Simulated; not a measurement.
# Ca2F4Ni12Sn4, r2SCAN: a self-consistent calculation at fixed positions

Program: an electronic-structure code (development build), plane waves with its own PAW datasets. The cell is a stack of two films. It was generated, and needn't be a real material.

## Input

Lengths are in Å, energies in eV and positions fractional. Keys for the starting density, mixing and convergence are left out.

```yaml
crystal:
  lattice:
    - [4.104804, 0.02706, 0.020191]
    - [2.028968, -3.527068, -0.008074]
    - [0.108219, 0.112449, 22.091359]
  atoms:
    - { symbol: Ca, position: [0.970345, 0.048335, 0.060554] }
    - { symbol: Ca, position: [0.252544, 0.337417, 0.19028] }
    - { symbol: F, position: [0.37381, 0.288637, 0.091456] }
    - { symbol: F, position: [0.691282, 0.612268, 0.240721] }
    - { symbol: F, position: [0.61182, 0.672793, 0.024587] }
    - { symbol: F, position: [0.000614, 0.90958, 0.160406] }
    - { symbol: Ni, position: [0.860875, 0.778082, 0.387901] }
    - { symbol: Ni, position: [0.266815, 0.083882, 0.568633] }
    - { symbol: Ni, position: [0.599555, 0.342149, 0.732537] }
    - { symbol: Ni, position: [0.878495, 0.71872, 0.914132] }
    - { symbol: Sn, position: [0.23024, 0.0081, 0.304605] }
    - { symbol: Sn, position: [0.579717, 0.409217, 0.478527] }
    - { symbol: Sn, position: [0.919586, 0.757886, 0.645503] }
    - { symbol: Sn, position: [0.126551, 0.139297, 0.813799] }
    - { symbol: Ni, position: [0.577994, 0.415726, 0.34336] }
    - { symbol: Ni, position: [0.866465, 0.801936, 0.518691] }
    - { symbol: Ni, position: [0.291899, 0.086444, 0.696562] }
    - { symbol: Ni, position: [0.515573, 0.415858, 0.869573] }
    - { symbol: Ni, position: [0.233398, 0.107854, 0.433822] }
    - { symbol: Ni, position: [0.519084, 0.433958, 0.608701] }
    - { symbol: Ni, position: [0.894495, 0.775392, 0.782099] }
    - { symbol: Ni, position: [0.197088, 0.116599, 0.951321] }
kpoints:
  mp_grid: { grid: [5, 5, 1], shift: [0.5, 0.5, 0.0] }
magnetization:
  spin_polarized: false
scf:
  occupations: { method: fermi_dirac }
  lower_state_search: "off"
hamiltonian:
  pseudopotentials: { kind: paw }
  xc: r2scan
basis:
  ecutwfc: 500
```

## Result

- Free energy: -101184.4801 eV per cell, -4599.2945 eV per atom (its zero depends on the PAW datasets)
- Energy extrapolated to zero smearing: -101184.1934 eV per cell
- Valence electrons: 320
- k-points at the start of the run: 13
- Spin: not polarised

Electrons near each atom are the smooth valence density's integral over a sphere (radii in Å: Ca 1.40, F 0.96, Ni 1.38, Sn 1.40). The spheres may overlap, only waves up to 11 Å⁻¹ are summed, and the values aren't ionic charges.

| Atom | Electrons |
|---|---|
| Ca 1 | 8.49 |
| Ca 2 | 8.56 |
| F 3 | 6.77 |
| F 4 | 6.74 |
| F 5 | 6.70 |
| F 6 | 6.77 |
| Ni 7 | 17.55 |
| Ni 8 | 17.62 |
| Ni 9 | 17.78 |
| Ni 10 | 17.46 |
| Sn 11 | 12.44 |
| Sn 12 | 12.51 |
| Sn 13 | 12.53 |
| Sn 14 | 12.60 |
| Ni 15 | 17.80 |
| Ni 16 | 17.79 |
| Ni 17 | 17.86 |
| Ni 18 | 17.53 |
| Ni 19 | 17.70 |
| Ni 20 | 17.90 |
| Ni 21 | 17.94 |
| Ni 22 | 17.34 |

Long-wave Fourier components of the smooth valence density, as its integral over the cell times exp(-iG·r), in electrons:

| h k l | d, Å | Re | Im |
|---|---|---|---|
| 0 0 1 | 22.090 | -39.3 | 45.3 |
| 0 0 2 | 11.045 | 3.81 | 27.7 |
| 0 0 3 | 7.363 | 5.95 | -0.60 |
| 0 0 4 | 5.522 | -15.4 | 4.18 |
| 0 0 5 | 4.418 | -4.28 | 23.8 |
| 0 0 6 | 3.682 | -18.5 | -10.3 |
| 1 0 0 | 3.571 | -2.77 | -4.23 |
| 0 1 0 | 3.540 | 14.4 | -14.0 |
| 1 0 1 | 3.533 | 13.7 | -5.58 |
| 1 1 0 | 3.531 | -8.29 | 3.94 |
| 1 0 -1 | 3.518 | 18.6 | -1.03 |
| 0 1 -1 | 3.501 | -12.5 | -1.91 |
| 0 1 1 | 3.490 | 2.12 | -0.28 |
| 1 1 1 | 3.488 | -14.3 | -8.27 |

This state isn't known to be the ground state.
